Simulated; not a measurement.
# Rh4P2, a composed functional: a self-consistent calculation at fixed positions

Program: an electronic-structure code (development build), plane waves with its own PAW datasets. The cell is strained, with displaced atoms. It was generated, and needn't be a real material.

## Input

Lengths are in Å, energies in eV and positions fractional. Keys for the starting density, mixing and convergence are left out.

```yaml
crystal:
  lattice:
    - [-2.62465, 5.255079, 2.80334]
    - [2.620019, 0.028184, 2.742341]
    - [2.752446, 2.743559, -0.104243]
  atoms:
    - { symbol: Rh, position: [0.147723, 0.410265, 0.227268] }
    - { symbol: Rh, position: [0.631722, 0.88356, 0.251569] }
    - { symbol: Rh, position: [0.363345, 0.161921, 0.699994] }
    - { symbol: Rh, position: [0.842925, 0.560468, 0.776837] }
    - { symbol: P, position: [0.017179, 0.024587, 0.987332] }
    - { symbol: P, position: [0.510839, 0.498229, 0.986191] }
kpoints:
  mp_grid: { grid: [3, 5, 6], shift: [0.5, 0.5, 0.0] }
magnetization:
  spin_polarized: false
scf:
  occupations: { method: gaussian, width: 0.013 }
  lower_state_search: "off"
hamiltonian:
  pseudopotentials: { kind: paw }
  xc:
    exchange: { pbe: { weight: 1.0, kappa: 0.951, mu: 0.2066 } }
    correlation: { pbe: { weight: 1.0, beta: 0.0843 } }
basis:
  ecutwfc: 420
```

## Result

- Free energy: -27067.3644 eV per cell, -4511.2274 eV per atom (its zero depends on the PAW datasets)
- Energy extrapolated to zero smearing: -27067.3642 eV per cell
- Valence electrons: 78
- k-points at the start of the run: 46
- Spin: not polarised

Electrons near each atom are the smooth valence density's integral over a sphere (radii in Å: Rh 1.40, P 1.39). The spheres may overlap, only waves up to 11 Å⁻¹ are summed, and the values aren't ionic charges.

| Atom | Electrons |
|---|---|
| Rh 1 | 16.81 |
| Rh 2 | 16.80 |
| Rh 3 | 16.86 |
| Rh 4 | 16.91 |
| P 5 | 5.69 |
| P 6 | 6.08 |

Long-wave Fourier components of the smooth valence density, as the integral over the cell of the density times exp(-iG·r), in electrons:

| h k l | d, Å | Re | Im |
|---|---|---|---|
| 1 0 0 | 6.226 | -2.74 | 0.05 |
| 1 0 1 | 3.321 | 2.65 | 2.91 |
| 0 1 0 | 3.319 | -5.90 | -4.40 |
| 0 0 1 | 3.275 | 4.07 | -0.25 |
| 0 1 1 | 3.242 | 1.55 | -1.29 |
| 1 1 1 | 3.117 | 13.7 | 0.57 |
| 2 0 0 | 3.113 | -6.40 | -1.18 |
| 1 -1 0 | 3.068 | 3.66 | 0.63 |
| 1 1 0 | 2.807 | -34.7 | -0.12 |
| 1 -1 -1 | 2.683 | -36.0 | 0.53 |
| 2 0 1 | 2.675 | -34.5 | -4.56 |
| 1 0 -1 | 2.605 | 5.12 | 2.29 |
| 2 1 1 | 2.482 | 2.15 | 1.52 |
| 2 -1 0 | 2.402 | -1.65 | -2.83 |

This state isn't known to be the ground state.
